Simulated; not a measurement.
# Tb4Sn2S9Se, a composed functional: a self-consistent calculation at fixed positions

Program: an electronic-structure code (development build), plane waves with its own PAW datasets. The cell is a crystal's, with a point defect. It was generated, and needn't be a real material.

## Input

Lengths are in Å, energies in eV and positions fractional. Keys for the starting density, mixing and convergence are left out.

```yaml
crystal:
  lattice:
    - [7.834462, 0.011273, 0.008388]
    - [0.016428, 11.332125, 0.038611]
    - [0.004137, 0.013066, 3.834996]
  atoms:
    - { symbol: Tb, position: [0.476207, 0.168171, 0.454059] }
    - { symbol: Tb, position: [0.531405, 0.788877, 0.46529] }
    - { symbol: Tb, position: [0.991594, 0.324119, 0.548678] }
    - { symbol: Tb, position: [0.043739, 0.696179, 0.450232] }
    - { symbol: Sn, position: [0.986669, 0.999573, 0.004904] }
    - { symbol: Sn, position: [0.477872, 0.504634, 0.990991] }
    - { symbol: S, position: [0.827694, 0.070978, 0.46714] }
    - { symbol: S, position: [0.185911, 0.912355, 0.48145] }
    - { symbol: S, position: [0.327958, 0.406334, 0.566282] }
    - { symbol: S, position: [0.691707, 0.578549, 0.516899] }
    - { symbol: S, position: [0.17112, 0.201333, 0.958869] }
    - { symbol: S, position: [0.856602, 0.811802, 0.084072] }
    - { symbol: S, position: [0.649195, 0.296023, 0.981827] }
    - { symbol: Se, position: [0.355107, 0.711673, 0.022646] }
    - { symbol: S, position: [0.499492, 0.00012, 0.948808] }
    - { symbol: S, position: [0.030287, 0.490367, 0.907088] }
kpoints:
  mp_grid: { grid: [3, 2, 5], shift: [0.0, 0.5, 0.5] }
magnetization:
  spin_polarized: false
scf:
  occupations: { method: fermi_dirac }
  lower_state_search: "off"
hamiltonian:
  pseudopotentials: { kind: paw }
  xc: { exchange: rpbe, correlation: lda }
basis:
  ecutwfc: 420
```

## Result

- Free energy: -66108.0708 eV per cell, -4131.7544 eV per atom (its zero depends on the PAW datasets)
- Energy extrapolated to zero smearing: -66107.5235 eV per cell
- Valence electrons: 174
- k-points at the start of the run: 15
- Spin: not polarised

Electrons near each atom are the smooth valence density's integral over a sphere (radii in Å: Tb 1.40, Sn 1.40, S 1.32, Se 1.40). The spheres may overlap, only waves up to 11 Å⁻¹ are summed, and the values aren't ionic charges.

| Atom | Electrons |
|---|---|
| Tb 1 | 16.83 |
| Tb 2 | 17.06 |
| Tb 3 | 16.99 |
| Tb 4 | 16.93 |
| Sn 5 | 12.38 |
| Sn 6 | 12.31 |
| S 7 | 5.51 |
| S 8 | 5.41 |
| S 9 | 5.49 |
| S 10 | 5.40 |
| S 11 | 5.46 |
| S 12 | 5.61 |
| S 13 | 5.39 |
| Se 14 | 15.51 |
| S 15 | 5.36 |
| S 16 | 5.48 |

Long-wave Fourier components of the smooth valence density, as its integral over the cell times exp(-iG·r), in electrons:

| h k l | d, Å | Re | Im |
|---|---|---|---|
| 0 1 0 | 11.332 | -2.03 | 12.3 |
| 1 0 0 | 7.834 | -6.52 | -12.6 |
| 1 1 0 | 6.453 | 7.91 | -1.00 |
| 1 -1 0 | 6.436 | -5.10 | 12.1 |
| 0 2 0 | 5.666 | -26.0 | -5.70 |
| 1 2 0 | 4.597 | 2.27 | 20.8 |
| 1 -2 0 | 4.585 | 11.1 | -4.03 |
| 2 0 0 | 3.917 | 61.1 | 5.92 |
| 0 0 1 | 3.835 | -17.9 | -5.00 |
| 0 3 0 | 3.777 | 7.99 | -20.3 |
| 2 1 0 | 3.705 | 0.56 | -0.13 |
| 2 -1 0 | 3.699 | -0.10 | 3.00 |
| 0 1 1 | 3.640 | 11.1 | -1.62 |
| 0 1 -1 | 3.625 | -13.3 | 12.9 |

This state isn't known to be the ground state.
